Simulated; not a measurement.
# Al2Pd4Pr4, r2SCAN +U: a self-consistent calculation at fixed positions

Program: an electronic-structure code (development build), plane waves with its own PAW datasets. The cell is a known structure type with other elements put in, at an estimated volume. It was generated, and needn't be a real material.

## Input

Lengths are in Å, energies in eV and positions fractional. Keys for the starting density, mixing and convergence are left out.

```yaml
crystal:
  lattice:
    - [7.568294, 0.0, 0.0]
    - [0.0, 7.568294, 0.0]
    - [0.0, 0.0, 3.685622]
  atoms:
    - { symbol: Al, position: [0.0, 0.0, 0.0] }
    - { symbol: Al, position: [0.5, 0.5, 0.0] }
    - { symbol: Pd, position: [0.377, 0.877, 0.0] }
    - { symbol: Pd, position: [0.123, 0.377, 0.0] }
    - { symbol: Pd, position: [0.623, 0.123, 0.0] }
    - { symbol: Pd, position: [0.877, 0.623, 0.0] }
    - { symbol: Pr, position: [0.1763, 0.6763, 0.5] }
    - { symbol: Pr, position: [0.3237, 0.1763, 0.5] }
    - { symbol: Pr, position: [0.8237, 0.3237, 0.5] }
    - { symbol: Pr, position: [0.6763, 0.8237, 0.5] }
kpoints:
  mp_grid: { grid: [3, 3, 5], shift: [0.5, 0.5, 0.5] }
magnetization:
  spin_polarized: false
scf:
  occupations: { method: fermi_dirac, width: 0.0137 }
hamiltonian:
  pseudopotentials: { kind: paw }
  xc: r2scan
  hubbard:
    projectors: all-electron-ortho-atomic
    sites:
      - { species: Pd, l: d, u: 4.08, j: 0.46 }
      - { species: Pr, l: f, u: 7.86, j: 0.81 }
basis:
  ecutwfc: 500
```

## Result

- Free energy: -56807.9109 eV per cell, -5680.7911 eV per atom (its zero depends on the PAW datasets)
- Energy extrapolated to zero smearing: -56807.9083 eV per cell
- Valence electrons: 130
- k-points at the start of the run: 23 (the crystal's symmetry wasn't imposed)
- Spin: not polarised

Electrons near each atom are the smooth valence density's integral over a sphere (radii in Å: Al 1.40, Pd 1.40, Pr 1.40). The spheres may overlap, only waves up to 11 Å⁻¹ are summed, and the values aren't ionic charges.

| Atom | Electrons |
|---|---|
| Al 1 | 1.91 |
| Al 2 | 1.91 |
| Pd 3 | 17.64 |
| Pd 4 | 17.64 |
| Pd 5 | 17.64 |
| Pd 6 | 17.64 |
| Pr 7 | 10.47 |
| Pr 8 | 10.47 |
| Pr 9 | 10.47 |
| Pr 10 | 10.47 |

Eigenvalues of the Hubbard occupation matrices (for one spin):

- Pd 3 4d: 0.93 0.94 0.94 0.95 0.95
- Pd 4 4d: 0.93 0.94 0.94 0.95 0.95
- Pd 5 4d: 0.93 0.94 0.94 0.95 0.95
- Pd 6 4d: 0.93 0.94 0.94 0.95 0.95
- Pr 7 4f: 0.00 0.01 0.01 0.01 0.01 0.01 0.99
- Pr 8 4f: 0.00 0.01 0.01 0.01 0.01 0.01 0.99
- Pr 9 4f: 0.00 0.01 0.01 0.01 0.01 0.01 0.99
- Pr 10 4f: 0.00 0.01 0.01 0.01 0.01 0.01 0.99

Long-wave Fourier components of the smooth valence density, as its integral over the cell times exp(-iG·r), in electrons:

| h k l | d, Å | Re | Im |
|---|---|---|---|
| 1 1 0 | 5.352 | -36.0 | 0.00 |
| 1 -1 0 | 5.352 | -36.0 | 0.00 |
| 0 2 0 | 3.784 | -14.1 | 0.00 |
| 2 0 0 | 3.784 | -14.1 | 0.00 |
| 0 0 1 | 3.686 | 27.4 | 0.00 |
| 1 2 0 | 3.385 | 17.2 | 0.00 |
| 1 -2 0 | 3.385 | -17.2 | 0.00 |
| 2 1 0 | 3.385 | -17.2 | 0.00 |
| 2 -1 0 | 3.385 | 17.2 | 0.00 |
| 1 1 1 | 3.035 | -18.8 | 0.00 |
| 1 1 -1 | 3.035 | -18.8 | 0.00 |
| 1 -1 1 | 3.035 | -18.8 | 0.00 |
| 1 -1 -1 | 3.035 | -18.8 | 0.00 |
| 2 2 0 | 2.676 | 7.15 | 0.00 |

This state isn't known to be the ground state.
